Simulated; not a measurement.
# YB2Co3, PBE: a self-consistent calculation at fixed positions

Program: an electronic-structure code (development build), plane waves with its own PAW datasets. The cell is a slab in vacuum. It was generated, and needn't be a real material.

## Input

Lengths are in Å, energies in eV and positions fractional. Keys for the starting density, mixing and convergence are left out.

```yaml
crystal:
  lattice:
    - [3.040134, 0.0, 0.0]
    - [-0.08899, 4.95009, 0.0]
    - [0.0, 0.0, 19.9185471]
  atoms:
    - { symbol: "Y", position: [0.912069, 0.570683, 0.57132427] }
    - { symbol: B, position: [0.067028, 0.105908, 0.50256287] }
    - { symbol: B, position: [0.972843, 0.531855, 0.42673795] }
    - { symbol: Co, position: [0.498834, 0.113698, 0.57326205], spin: 3.0 }
    - { symbol: Co, position: [0.424867, 0.378519, 0.46004037], spin: 3.0 }
    - { symbol: Co, position: [0.520625, 0.815791, 0.46324024], spin: 3.0 }
kpoints:
  mp_grid: { grid: [6, 4, 1], shift: [0.5, 0.5, 0.0] }
magnetization:
  spin_polarized: true
scf:
  occupations: { method: fermi_dirac }
hamiltonian:
  pseudopotentials: { kind: paw }
  xc: pbe
efield:
  axis: 3
  dipole_correction: true
basis:
  ecutwfc: 420
```

## Result

- Free energy: -19535.7230 eV per cell, -3255.9538 eV per atom (its zero depends on the PAW datasets)
- Energy extrapolated to zero smearing: -19535.6318 eV per cell
- Valence electrons: 68
- k-points at the start of the run: 12
- Spin: collinear
- Total spin moment of the cell: about 1.3 μB

Electrons near each atom are the smooth valence density's integral over a sphere (radii in Å: Y 1.40, B 1.15, Co 1.39). The spheres may overlap, only waves up to 11 Å⁻¹ are summed, and the values aren't ionic charges. The spin moments are the program's own, from other spheres that don't overlap.

| Atom | Electrons | Spin moment, μB |
|---|---|---|
| Y 1 | 9.10 | -0.04 |
| B 2 | 3.00 | -0.02 |
| B 3 | 3.14 | -0.02 |
| Co 4 | 16.84 | 0.51 |
| Co 5 | 17.73 | 0.12 |
| Co 6 | 16.92 | 0.69 |

Long-wave Fourier components of the smooth valence density, as its integral over the cell times exp(-iG·r), in electrons:

| h k l | d, Å | Re | Im |
|---|---|---|---|
| 0 0 1 | 19.919 | -63.1 | 2.82 |
| 0 0 2 | 9.959 | 50.0 | -3.58 |
| 0 0 3 | 6.639 | -31.9 | 1.17 |
| 0 0 4 | 4.980 | 13.2 | 4.24 |
| 0 1 0 | 4.950 | -1.04 | -4.12 |
| 0 1 1 | 4.804 | 4.82 | 7.80 |
| 0 1 -1 | 4.804 | -2.65 | -0.87 |
| 0 1 2 | 4.433 | -7.92 | -9.48 |
| 0 1 -2 | 4.433 | 5.44 | 6.11 |
| 0 0 5 | 3.984 | 2.83 | -11.5 |
| 0 1 3 | 3.969 | 9.79 | 8.99 |
| 0 1 -3 | 3.969 | -6.77 | -10.5 |
| 0 1 4 | 3.511 | -10.2 | -6.73 |
| 0 1 -4 | 3.511 | 6.47 | 13.2 |

This state isn't known to be the ground state.
